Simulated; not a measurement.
# Mn2V2As2, PBE: a self-consistent calculation at fixed positions

Program: an electronic-structure code (development build), plane waves with its own PAW datasets. The cell is strained, with displaced atoms. It was generated, and needn't be a real material.

## Input

Lengths are in Å, energies in eV and positions fractional. Keys for the starting density, mixing and convergence are left out.

```yaml
crystal:
  lattice:
    - [3.68245, 0.034282, 0.012067]
    - [0.034282, 3.71753, 0.003744]
    - [0.021018, 0.006522, 6.68611]
  atoms:
    - { symbol: Mn, position: [0.032726, 0.465844, 0.35454] }
    - { symbol: Mn, position: [0.539876, 0.980417, 0.651405] }
    - { symbol: V, position: [0.9969, 0.995672, 0.997541] }
    - { symbol: V, position: [0.472857, 0.509655, 0.992271] }
    - { symbol: As, position: [0.029225, 0.486391, 0.723989] }
    - { symbol: As, position: [0.525809, 0.987139, 0.29959] }
kpoints:
  mp_grid: { grid: [5, 5, 3], shift: [0.5, 0.5, 0.0] }
magnetization:
  spin_polarized: false
scf:
  occupations: { method: fermi_dirac }
  lower_state_search: "off"
hamiltonian:
  pseudopotentials: { kind: paw }
  xc: pbe
basis:
  ecutwfc: 420
```

## Result

- Free energy: -23334.7842 eV per cell, -3889.1307 eV per atom (its zero depends on the PAW datasets)
- Energy extrapolated to zero smearing: -23334.6487 eV per cell
- Valence electrons: 86
- k-points at the start of the run: 38
- Spin: not polarised

Electrons near each atom are the smooth valence density's integral over a sphere (radii in Å: Mn 1.40, V 1.40, As 1.40). The spheres may overlap, only waves up to 11 Å⁻¹ are summed, and the values aren't ionic charges.

| Atom | Electrons |
|---|---|
| Mn 1 | 14.39 |
| Mn 2 | 14.47 |
| V 3 | 12.30 |
| V 4 | 12.33 |
| As 5 | 14.40 |
| As 6 | 14.31 |

Long-wave Fourier components of the smooth valence density, as its integral over the cell times exp(-iG·r), in electrons:

| h k l | d, Å | Re | Im |
|---|---|---|---|
| 0 0 1 | 6.686 | 0.61 | 1.54 |
| 0 1 0 | 3.717 | 0.20 | -0.26 |
| 1 0 0 | 3.682 | 0.21 | -1.19 |
| 0 0 2 | 3.343 | -7.35 | 4.24 |
| 0 1 1 | 3.251 | -2.57 | -2.06 |
| 0 1 -1 | 3.246 | 0.01 | 4.69 |
| 1 0 1 | 3.234 | 0.86 | 0.96 |
| 1 0 -1 | 3.216 | 1.66 | -4.49 |
| 1 1 0 | 2.640 | -22.3 | 3.98 |
| 1 -1 0 | 2.592 | -20.3 | 13.6 |
| 0 1 2 | 2.488 | 2.80 | -8.77 |
| 0 1 -2 | 2.483 | -1.71 | 10.6 |
| 1 0 2 | 2.483 | 2.35 | 7.64 |
| 1 0 -2 | 2.467 | -3.13 | -9.57 |

This state isn't known to be the ground state.
